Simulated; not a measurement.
# Si2SrPd2, r2SCAN: a self-consistent calculation at fixed positions

Program: an electronic-structure code (development build), plane waves with its own PAW datasets. The cell is strained, with displaced atoms. It was generated, and needn't be a real material.

## Input

Lengths are in Å, energies in eV and positions fractional. Keys for the starting density, mixing and convergence are left out.

```yaml
crystal:
  lattice:
    - [0.135138, 4.237388, -0.01809]
    - [4.125664, 0.135138, 0.03422]
    - [2.091195, 2.206989, -4.9601]
  atoms:
    - { symbol: Si, position: [0.355666, 0.419312, 0.268853] }
    - { symbol: Si, position: [0.585349, 0.66793, 0.777324] }
    - { symbol: Sr, position: [0.017518, 0.073421, 0.93912] }
    - { symbol: Pd, position: [0.711266, 0.232598, 0.521741] }
    - { symbol: Pd, position: [0.198813, 0.748856, 0.535313] }
kpoints:
  mp_grid: { grid: [5, 5, 4], shift: [0.5, 0.5, 0.0] }
magnetization:
  spin_polarized: false
scf:
  occupations: { method: fermi_dirac }
  lower_state_search: "off"
hamiltonian:
  pseudopotentials: { kind: paw }
  xc: r2scan
basis:
  ecutwfc: 500
```

## Result

- Free energy: -18807.3125 eV per cell, -3761.4625 eV per atom (its zero depends on the PAW datasets)
- Energy extrapolated to zero smearing: -18807.2645 eV per cell
- Valence electrons: 54
- k-points at the start of the run: 51
- Spin: not polarised

Electrons near each atom are the smooth valence density's integral over a sphere (radii in Å: Si 1.40, Sr 1.40, Pd 1.40). The spheres may overlap, only waves up to 11 Å⁻¹ are summed, and the values aren't ionic charges.

| Atom | Electrons |
|---|---|
| Si 1 | 3.63 |
| Si 2 | 3.86 |
| Sr 3 | 8.24 |
| Pd 4 | 17.67 |
| Pd 5 | 17.67 |

Long-wave Fourier components of the smooth valence density, as its integral over the cell times exp(-iG·r), in electrons:

| h k l | d, Å | Re | Im |
|---|---|---|---|
| 0 0 1 | 4.968 | -23.1 | 8.12 |
| 1 0 1 | 3.905 | 3.36 | 1.53 |
| 1 0 0 | 3.880 | 4.25 | -0.88 |
| 0 1 0 | 3.827 | 4.23 | -1.86 |
| 0 1 1 | 3.783 | 0.97 | 0.89 |
| 1 1 1 | 3.051 | -16.5 | -5.28 |
| 1 -1 0 | 2.860 | -16.1 | -2.62 |
| 1 0 2 | 2.619 | 3.03 | 2.30 |
| 1 1 0 | 2.607 | 22.7 | 4.86 |
| 0 1 -1 | 2.602 | 3.20 | -3.01 |
| 1 0 -1 | 2.596 | 2.61 | -2.27 |
| 1 1 2 | 2.594 | 24.1 | 0.42 |
| 0 1 2 | 2.560 | 6.78 | -0.15 |
| 1 -1 1 | 2.498 | 22.2 | 3.23 |

This state isn't known to be the ground state.
